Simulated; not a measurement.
# CuNd, PBE: a self-consistent calculation at fixed positions

Program: an electronic-structure code (development build), plane waves with its own PAW datasets. The cell is a known structure type with other elements put in, at an estimated volume. It was generated, and needn't be a real material.

## Input

Lengths are in Å, energies in eV and positions fractional. Keys for the starting density, mixing and convergence are left out.

```yaml
crystal:
  lattice:
    - [3.510943, 0.0, 0.0]
    - [0.0, 3.510943, 0.0]
    - [0.0, 0.0, 3.552582]
  atoms:
    - { symbol: Cu, position: [0.0, 0.0, 0.0] }
    - { symbol: Nd, position: [0.5, 0.5, 0.5] }
kpoints:
  mp_grid: { grid: [5, 5, 5], shift: [0.0, 0.0, 0.0] }
magnetization:
  spin_polarized: false
scf:
  occupations: { method: gaussian, width: 0.0139 }
  lower_state_search: "off"
hamiltonian:
  pseudopotentials: { kind: paw }
  xc: pbe
basis:
  ecutwfc: 420
```

## Result

- Free energy: -13954.5166 eV per cell, -6977.2583 eV per atom (its zero depends on the PAW datasets)
- Energy extrapolated to zero smearing: -13954.5150 eV per cell
- Valence electrons: 33
- k-points at the start of the run: 18
- Spin: not polarised

Electrons near each atom are the smooth valence density's integral over a sphere (radii in Å: Cu 1.40, Nd 1.40). The spheres may overlap, only waves up to 11 Å⁻¹ are summed, and the values aren't ionic charges.

| Atom | Electrons |
|---|---|
| Cu 1 | 18.44 |
| Nd 2 | 11.56 |

Long-wave Fourier components of the smooth valence density, as the integral over the cell of the density times exp(-iG·r), in electrons:

| h k l | d, Å | Re | Im |
|---|---|---|---|
| 0 0 1 | 3.553 | 7.75 | 0.00 |
| 0 1 0 | 3.511 | 7.77 | 0.00 |
| 1 0 0 | 3.511 | 7.77 | 0.00 |
| 0 1 1 | 2.497 | 18.2 | 0.00 |
| 0 1 -1 | 2.497 | 18.2 | 0.00 |
| 1 0 1 | 2.497 | 18.2 | 0.00 |
| 1 0 -1 | 2.497 | 18.2 | 0.00 |
| 1 1 0 | 2.483 | 18.1 | 0.00 |
| 1 -1 0 | 2.483 | 18.1 | 0.00 |
| 1 1 1 | 2.035 | 8.03 | 0.00 |
| 1 1 -1 | 2.035 | 8.03 | 0.00 |
| 1 -1 1 | 2.035 | 8.03 | 0.00 |
| 1 -1 -1 | 2.035 | 8.03 | 0.00 |
| 0 0 2 | 1.776 | 12.4 | 0.00 |

This state isn't known to be the ground state. Spin polarisation was switched off, and a magnetic state may lie much lower.
